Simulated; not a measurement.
# O5MoMn, PBE: a self-consistent calculation at fixed positions

Program: an electronic-structure code (development build), plane waves with its own PAW datasets. The system is an isolated atom, molecule or cluster in a periodic box.

## Input

Lengths are in Å, energies in eV and positions fractional. Keys for the starting density, mixing and convergence are left out.

```yaml
crystal:
  lattice:
    - [14.667171, 0.0, 0.0]
    - [0.0, 14.667171, 0.0]
    - [0.0, 0.0, 14.667171]
  atoms:
    - { symbol: O, position: [0.5, 0.5, 0.5] }
    - { symbol: O, position: [0.627918178, 0.372081822, 0.5] }
    - { symbol: O, position: [0.627918178, 0.627918178, 0.5] }
    - { symbol: O, position: [0.627918178, 0.5, 0.372081822] }
    - { symbol: O, position: [0.627918178, 0.5, 0.627918178] }
    - { symbol: Mo, position: [0.627918178, 0.5, 0.5] }
    - { symbol: Mn, position: [0.356905089, 0.5, 0.5] }
kpoints:
  mp_grid: { grid: [1, 1, 1], shift: [0.0, 0.0, 0.0] }
magnetization:
  spin_polarized: false
scf:
  occupations: { method: gaussian, width: 0.0805 }
  lower_state_search: "off"
hamiltonian:
  pseudopotentials: { kind: paw }
  xc: pbe
basis:
  ecutwfc: 420
```

## Result

- Free energy: -11675.1663 eV per cell, -1667.8809 eV per atom (its zero depends on the PAW datasets)
- Energy extrapolated to zero smearing: -11675.0986 eV per cell
- Valence electrons: 59
- k-points at the start of the run: 1
- Spin: not polarised

Electrons near each atom are the smooth valence density's integral over a sphere (radii in Å: O 0.95, Mo 1.40, Mn 1.40). The spheres may overlap, only waves up to 11 Å⁻¹ are summed, and the values aren't ionic charges.

| Atom | Electrons |
|---|---|
| O 1 | 5.53 |
| O 2 | 5.45 |
| O 3 | 5.45 |
| O 4 | 5.45 |
| O 5 | 5.45 |
| Mo 6 | 13.79 |
| Mn 7 | 13.70 |

Long-wave Fourier components of the smooth valence density, as its integral over the cell times exp(-iG·r), in electrons:

| h k l | d, Å | Re | Im |
|---|---|---|---|
| 0 0 1 | 14.667 | -54.0 | 0.00 |
| 0 1 0 | 14.667 | -54.0 | 0.00 |
| 1 0 0 | 14.667 | -41.2 | 16.1 |
| 0 1 1 | 10.371 | 49.2 | 0.00 |
| 0 1 -1 | 10.371 | 49.2 | 0.00 |
| 1 0 1 | 10.371 | 37.8 | -13.0 |
| 1 0 -1 | 10.371 | 37.8 | -13.0 |
| 1 1 0 | 10.371 | 37.8 | -13.0 |
| 1 -1 0 | 10.371 | 37.8 | -13.0 |
| 1 1 1 | 8.468 | -34.6 | 10.0 |
| 1 1 -1 | 8.468 | -34.6 | 10.0 |
| 1 -1 1 | 8.468 | -34.6 | 10.0 |
| 1 -1 -1 | 8.468 | -34.6 | 10.0 |
| 0 0 2 | 7.334 | 42.4 | 0.00 |

This state isn't known to be the ground state.
